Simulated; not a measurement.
# Ca2Tl2Sn2, a composed functional: a self-consistent calculation at fixed positions

Program: an electronic-structure code (development build), plane waves with its own PAW datasets. The cell is a known structure type with other elements put in, at an estimated volume. It was generated, and needn't be a real material.

## Input

Lengths are in Å, energies in eV and positions fractional. Keys for the starting density, mixing and convergence are left out.

```yaml
crystal:
  lattice:
    - [4.937923, 0.0, 0.0]
    - [-2.468962, 4.276369, 0.0]
    - [0.0, 0.0, 8.091617]
  atoms:
    - { symbol: Ca, position: [0.0, 0.0, 0.247] }
    - { symbol: Ca, position: [0.0, 0.0, 0.747] }
    - { symbol: Tl, position: [0.3333, 0.6667, 0.0518] }
    - { symbol: Tl, position: [0.6666, 0.3333, 0.5518] }
    - { symbol: Sn, position: [0.3333, 0.6667, 0.467] }
    - { symbol: Sn, position: [0.6666, 0.3333, 0.967] }
kpoints:
  mp_grid: { grid: [4, 4, 3], shift: [0.0, 0.0, 0.0] }
magnetization:
  spin_polarized: false
scf:
  occupations: { method: fermi_dirac }
  lower_state_search: "off"
hamiltonian:
  pseudopotentials: { kind: paw }
  xc: { exchange: rpbe, correlation: pbe }
basis:
  ecutwfc: 420
```

## Result

- Free energy: -38627.7435 eV per cell, -6437.9573 eV per atom (its zero depends on the PAW datasets)
- Energy extrapolated to zero smearing: -38627.6943 eV per cell
- Valence electrons: 74
- k-points at the start of the run: 17
- Spin: not polarised

Electrons near each atom are the smooth valence density's integral over a sphere (radii in Å: Ca 1.40, Tl 1.40, Sn 1.40). The spheres may overlap, only waves up to 11 Å⁻¹ are summed, and the values aren't ionic charges.

| Atom | Electrons |
|---|---|
| Ca 1 | 8.39 |
| Ca 2 | 8.39 |
| Tl 3 | 11.41 |
| Tl 4 | 11.41 |
| Sn 5 | 12.28 |
| Sn 6 | 12.28 |

Long-wave Fourier components of the smooth valence density, as its integral over the cell times exp(-iG·r), in electrons:

| h k l | d, Å | Re | Im |
|---|---|---|---|
| 0 1 0 | 4.276 | -5.57 | 0.00 |
| 1 0 0 | 4.276 | -5.58 | -0.01 |
| 1 -1 0 | 4.276 | -5.58 | -0.01 |
| 0 0 2 | 4.046 | 19.1 | -3.25 |
| 0 1 1 | 3.781 | 8.22 | -2.44 |
| 0 1 -1 | 3.781 | -8.22 | -2.44 |
| 1 0 1 | 3.781 | -8.22 | 2.44 |
| 1 0 -1 | 3.781 | 8.22 | 2.44 |
| 1 -1 1 | 3.781 | 8.22 | -2.44 |
| 1 -1 -1 | 3.781 | -8.22 | -2.44 |
| 0 1 2 | 2.939 | -23.5 | 0.46 |
| 0 1 -2 | 2.939 | -23.5 | -0.46 |
| 1 0 2 | 2.939 | -23.6 | 0.46 |
| 1 0 -2 | 2.939 | -23.5 | -0.46 |

This state isn't known to be the ground state.
